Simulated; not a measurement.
# Sn2ZnNa6, PBE: a self-consistent calculation at fixed positions

Program: an electronic-structure code (development build), plane waves with its own PAW datasets. The cell is strained, with displaced atoms. It was generated, and needn't be a real material.

## Input

Lengths are in Å, energies in eV and positions fractional. Keys for the starting density, mixing and convergence are left out.

```yaml
crystal:
  lattice:
    - [-0.022753, 5.637716, -0.091352]
    - [4.841977, -2.839803, 0.109221]
    - [1.137519, 0.148512, -9.317157]
  atoms:
    - { symbol: Sn, position: [0.141291, 0.285249, 0.747237] }
    - { symbol: Sn, position: [0.852893, 0.718114, 0.240038] }
    - { symbol: Zn, position: [0.994284, 0.994889, 0.99881] }
    - { symbol: Na, position: [0.470467, 0.947813, 0.724799] }
    - { symbol: Na, position: [0.534952, 0.069869, 0.277281] }
    - { symbol: Na, position: [0.288546, 0.578961, 0.076387] }
    - { symbol: Na, position: [0.710103, 0.409788, 0.927282] }
    - { symbol: Na, position: [0.173301, 0.348166, 0.409988] }
    - { symbol: Na, position: [0.822235, 0.645594, 0.582799] }
kpoints:
  mp_grid: { grid: [4, 4, 2], shift: [0.5, 0.0, 0.5] }
magnetization:
  spin_polarized: false
scf:
  occupations: { method: fermi_dirac }
  lower_state_search: "off"
hamiltonian:
  pseudopotentials: { kind: paw }
  xc: pbe
basis:
  ecutwfc: 420
```

## Result

- Free energy: -24287.4009 eV per cell, -2698.6001 eV per atom (its zero depends on the PAW datasets)
- Energy extrapolated to zero smearing: -24287.3836 eV per cell
- Valence electrons: 94
- k-points at the start of the run: 16
- Spin: not polarised

Electrons near each atom are the smooth valence density's integral over a sphere (radii in Å: Sn 1.40, Zn 1.40, Na 1.40). The spheres may overlap, only waves up to 11 Å⁻¹ are summed, and the values aren't ionic charges.

| Atom | Electrons |
|---|---|
| Sn 1 | 12.26 |
| Sn 2 | 12.30 |
| Zn 3 | 11.20 |
| Na 4 | 8.27 |
| Na 5 | 8.27 |
| Na 6 | 8.27 |
| Na 7 | 8.26 |
| Na 8 | 8.24 |
| Na 9 | 8.23 |

Long-wave Fourier components of the smooth valence density, as its integral over the cell times exp(-iG·r), in electrons:

| h k l | d, Å | Re | Im |
|---|---|---|---|
| 0 0 1 | 9.328 | 9.91 | -0.37 |
| 1 -1 0 | 4.886 | 12.2 | -0.04 |
| 1 0 0 | 4.835 | 12.2 | 0.97 |
| 0 1 0 | 4.802 | -2.67 | -1.06 |
| 0 0 2 | 4.664 | -10.2 | -1.32 |
| 0 1 1 | 4.471 | 16.3 | 1.37 |
| 1 0 1 | 4.445 | 9.88 | 0.91 |
| 1 -1 -1 | 4.377 | 8.65 | 0.58 |
| 1 -1 1 | 4.281 | -2.37 | -1.09 |
| 1 0 -1 | 4.155 | -2.43 | 0.67 |
| 0 1 -1 | 4.093 | -8.36 | 0.37 |
| 0 1 2 | 3.543 | 7.77 | 1.86 |
| 1 0 2 | 3.504 | 11.6 | 0.12 |
| 1 -1 -2 | 3.420 | 11.1 | 0.49 |

This state isn't known to be the ground state.
